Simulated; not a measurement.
# Rh4Gd2, r2SCAN +U: a self-consistent calculation at fixed positions

Program: an electronic-structure code (development build), plane waves with its own PAW datasets. The cell is a known structure type with other elements put in, then strained and with its atoms displaced. It was generated, and needn't be a real material.

## Input

Lengths are in Å, energies in eV and positions fractional. Keys for the starting density, mixing and convergence are left out.

```yaml
crystal:
  lattice:
    - [-0.021133, 4.109248, 3.870202]
    - [3.964067, 0.057178, 3.791892]
    - [4.049678, 4.116548, -0.028433]
  atoms:
    - { symbol: Rh, position: [0.596464, 0.628144, 0.667885] }
    - { symbol: Rh, position: [0.135069, 0.680343, 0.59934] }
    - { symbol: Rh, position: [0.539534, 0.586346, 0.186251] }
    - { symbol: Rh, position: [0.592571, 0.136426, 0.639515] }
    - { symbol: Gd, position: [0.041455, 0.985787, 0.005185] }
    - { symbol: Gd, position: [0.196332, 0.269931, 0.204399] }
kpoints:
  mp_grid: { grid: [4, 4, 4], shift: [0.5, 0.0, 0.5] }
magnetization:
  spin_polarized: false
scf:
  occupations: { method: fermi_dirac }
  lower_state_search: "off"
hamiltonian:
  pseudopotentials: { kind: paw }
  xc: r2scan
  hubbard:
    projectors: all-electron-ortho-atomic
    sites:
      - { species: Gd, l: f, u_eff: 2.44 }
      - { species: Rh, l: d, u_eff: 3.91 }
basis:
  ecutwfc: 500
```

## Result

- Free energy: -44327.8772 eV per cell, -7387.9795 eV per atom (its zero depends on the PAW datasets)
- Energy extrapolated to zero smearing: -44327.7388 eV per cell
- Valence electrons: 104
- k-points at the start of the run: 32
- Spin: not polarised

Electrons near each atom are the smooth valence density's integral over a sphere (radii in Å: Rh 1.40, Gd 1.40). The spheres may overlap, only waves up to 11 Å⁻¹ are summed, and the values aren't ionic charges.

| Atom | Electrons |
|---|---|
| Rh 1 | 16.20 |
| Rh 2 | 16.34 |
| Rh 3 | 16.36 |
| Rh 4 | 16.26 |
| Gd 5 | 15.88 |
| Gd 6 | 15.88 |

Eigenvalues of the Hubbard occupation matrices (for one spin):

- Rh 1 4d: 0.73 0.75 0.90 0.92 0.94
- Rh 2 4d: 0.70 0.81 0.89 0.90 0.92
- Rh 3 4d: 0.71 0.80 0.88 0.91 0.93
- Rh 4 4d: 0.73 0.77 0.89 0.91 0.93
- Gd 5 4f: 0.00 0.00 0.00 0.94 0.96 0.97 0.98
- Gd 6 4f: 0.00 0.00 0.01 0.90 0.98 0.98 0.98

Long-wave Fourier components of the smooth valence density, as its integral over the cell times exp(-iG·r), in electrons:

| h k l | d, Å | Re | Im |
|---|---|---|---|
| 0 0 1 | 4.640 | -3.89 | 4.46 |
| 1 0 0 | 4.632 | -9.48 | -8.12 |
| 1 1 1 | 4.594 | -8.91 | -12.2 |
| 0 1 0 | 4.508 | -6.23 | 6.78 |
| 1 0 1 | 4.084 | -1.14 | -11.5 |
| 0 1 1 | 4.016 | -2.06 | -0.89 |
| 1 1 0 | 3.844 | 14.6 | -2.12 |
| 1 1 2 | 2.887 | 17.8 | 7.17 |
| 1 -1 0 | 2.841 | 18.6 | 0.38 |
| 2 1 1 | 2.817 | 11.6 | 16.0 |
| 1 0 -1 | 2.816 | 22.4 | -0.26 |
| 0 1 -1 | 2.781 | 19.1 | -11.3 |
| 1 2 1 | 2.740 | 15.0 | 4.37 |
| 2 1 2 | 2.458 | 27.2 | -19.4 |

A later search on this cell and these settings reached a state 6.7 meV per atom lower, so the state above isn't the ground state.
